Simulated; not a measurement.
# C4N2F4, r2SCAN: a self-consistent calculation at fixed positions

Program: an electronic-structure code (development build), plane waves with its own PAW datasets. The system is an isolated atom, molecule or cluster in a periodic box.

## Input

Lengths are in Å, energies in eV and positions fractional. Keys for the starting density, mixing and convergence are left out.

```yaml
crystal:
  lattice:
    - [10.877731, 0.0, 0.0]
    - [0.0, 15.035584, 0.0]
    - [0.0, 0.0, 14.151419]
  atoms:
    - { symbol: C, position: [0.491814617, 0.502619636, 0.553288494] }
    - { symbol: C, position: [0.489666797, 0.416747306, 0.503792786] }
    - { symbol: C, position: [0.517502397, 0.408831466, 0.406855725] }
    - { symbol: "N", position: [0.533427153, 0.491292733, 0.358639243] }
    - { symbol: "N", position: [0.521533288, 0.565150123, 0.403989177] }
    - { symbol: C, position: [0.503082312, 0.579831818, 0.490558078] }
    - { symbol: F, position: [0.466572847, 0.505696865, 0.641360757] }
    - { symbol: F, position: [0.467276797, 0.339590981, 0.551708257] }
    - { symbol: F, position: [0.52655201, 0.337549512, 0.369573365] }
    - { symbol: F, position: [0.505598235, 0.662450488, 0.539426081] }
kpoints:
  mp_grid: { grid: [1, 1, 1], shift: [0.0, 0.0, 0.0] }
magnetization:
  spin_polarized: false
scf:
  occupations: { method: fixed }
  lower_state_search: "off"
hamiltonian:
  pseudopotentials: { kind: paw }
  xc: r2scan
basis:
  ecutwfc: 500
```

## Result

- Free energy: -5007.9632 eV per cell, -500.7963 eV per atom (its zero depends on the PAW datasets)
- Valence electrons: 54
- k-points at the start of the run: 1
- Spin: not polarised

Electrons near each atom are the smooth valence density's integral over a sphere (radii in Å: C 1.06, N 1.02, F 0.96). The spheres may overlap, only waves up to 11 Å⁻¹ are summed, and the values aren't ionic charges.

| Atom | Electrons |
|---|---|
| C 1 | 5.09 |
| C 2 | 4.85 |
| C 3 | 5.69 |
| N 4 | 5.48 |
| N 5 | 5.75 |
| C 6 | 5.04 |
| F 7 | 6.92 |
| F 8 | 6.83 |
| F 9 | 7.03 |
| F 10 | 6.77 |

Long-wave Fourier components of the smooth valence density, as its integral over the cell times exp(-iG·r), in electrons:

| h k l | d, Å | Re | Im |
|---|---|---|---|
| 0 1 0 | 15.036 | -41.2 | -5.89 |
| 0 0 1 | 14.151 | -44.0 | -3.44 |
| 1 0 0 | 10.878 | -51.7 | 0.29 |
| 0 1 1 | 10.305 | 28.9 | 6.10 |
| 0 1 -1 | 10.305 | 37.0 | 1.63 |
| 1 1 0 | 8.813 | 38.8 | 5.37 |
| 1 -1 0 | 8.813 | 39.9 | -5.73 |
| 1 0 1 | 8.624 | 46.0 | 3.29 |
| 1 0 -1 | 8.624 | 38.4 | -3.17 |
| 0 2 0 | 7.518 | 14.3 | 5.75 |
| 1 1 1 | 7.481 | -29.9 | -6.76 |
| 1 1 -1 | 7.481 | -31.6 | -0.44 |
| 1 -1 1 | 7.481 | -39.4 | 2.60 |
| 1 -1 -1 | 7.481 | -25.3 | 4.59 |

This state isn't known to be the ground state.
